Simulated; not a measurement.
# Tl2Si2Se4, a composed functional: a self-consistent calculation at fixed positions

Program: an electronic-structure code (development build), plane waves with its own PAW datasets. The cell is a known structure type with other elements put in, at an estimated volume. It was generated, and needn't be a real material.

## Input

Lengths are in Å, energies in eV and positions fractional. Keys for the starting density, mixing and convergence are left out.

```yaml
crystal:
  lattice:
    - [0.0, 0.0, 6.360312]
    - [3.99093, -3.99093, 3.180156]
    - [3.99093, 3.99093, -3.180156]
  atoms:
    - { symbol: Tl, position: [0.25, 0.0, 0.0] }
    - { symbol: Tl, position: [0.75, 0.0, 0.0] }
    - { symbol: Si, position: [0.75, 0.5, 0.5] }
    - { symbol: Si, position: [0.25, 0.5, 0.5] }
    - { symbol: Se, position: [0.657, 0.5, 0.814] }
    - { symbol: Se, position: [0.157, 0.186, 0.5] }
    - { symbol: Se, position: [0.343, 0.5, 0.186] }
    - { symbol: Se, position: [0.843, 0.814, 0.5] }
kpoints:
  mp_grid: { grid: [4, 3, 3], shift: [0.0, 0.0, 0.0] }
magnetization:
  spin_polarized: false
scf:
  occupations: { method: fermi_dirac }
  lower_state_search: "off"
hamiltonian:
  pseudopotentials: { kind: paw }
  xc: { exchange: { b88: 0.52, rpbe: 0.48 }, correlation: pbesol }
basis:
  ecutwfc: 420
```

## Result

- Free energy: -46200.2042 eV per cell, -5775.0255 eV per atom (its zero depends on the PAW datasets)
- Energy extrapolated to zero smearing: -46200.1426 eV per cell
- Valence electrons: 98
- k-points at the start of the run: 14
- Spin: not polarised

Electrons near each atom are the smooth valence density's integral over a sphere (radii in Å: Tl 1.40, Si 1.40, Se 1.40). The spheres may overlap, only waves up to 11 Å⁻¹ are summed, and the values aren't ionic charges.

| Atom | Electrons |
|---|---|
| Tl 1 | 11.18 |
| Tl 2 | 11.18 |
| Si 3 | 3.44 |
| Si 4 | 3.44 |
| Se 5 | 15.09 |
| Se 6 | 15.09 |
| Se 7 | 15.09 |
| Se 8 | 15.09 |

Long-wave Fourier components of the smooth valence density, as its integral over the cell times exp(-iG·r), in electrons:

| h k l | d, Å | Re | Im |
|---|---|---|---|
| 0 0 1 | 5.644 | -1.44 | 0.00 |
| 0 1 0 | 5.644 | -1.44 | 0.00 |
| 0 1 1 | 3.991 | 1.60 | 0.00 |
| 0 1 -1 | 3.991 | 1.60 | 0.00 |
| 2 1 -1 | 3.180 | 28.4 | 0.00 |
| 1 0 1 | 3.113 | -34.3 | 0.00 |
| 1 0 -2 | 3.113 | 34.3 | 0.00 |
| 1 1 1 | 3.113 | 34.3 | 0.00 |
| 1 1 -2 | 3.113 | -34.3 | 0.00 |
| 1 2 0 | 3.113 | -34.3 | 0.00 |
| 1 2 -1 | 3.113 | 34.3 | 0.00 |
| 1 -1 0 | 3.113 | 34.3 | 0.00 |
| 1 -1 -1 | 3.113 | -34.3 | 0.00 |
| 0 0 2 | 2.822 | 20.9 | 0.00 |

This state isn't known to be the ground state.
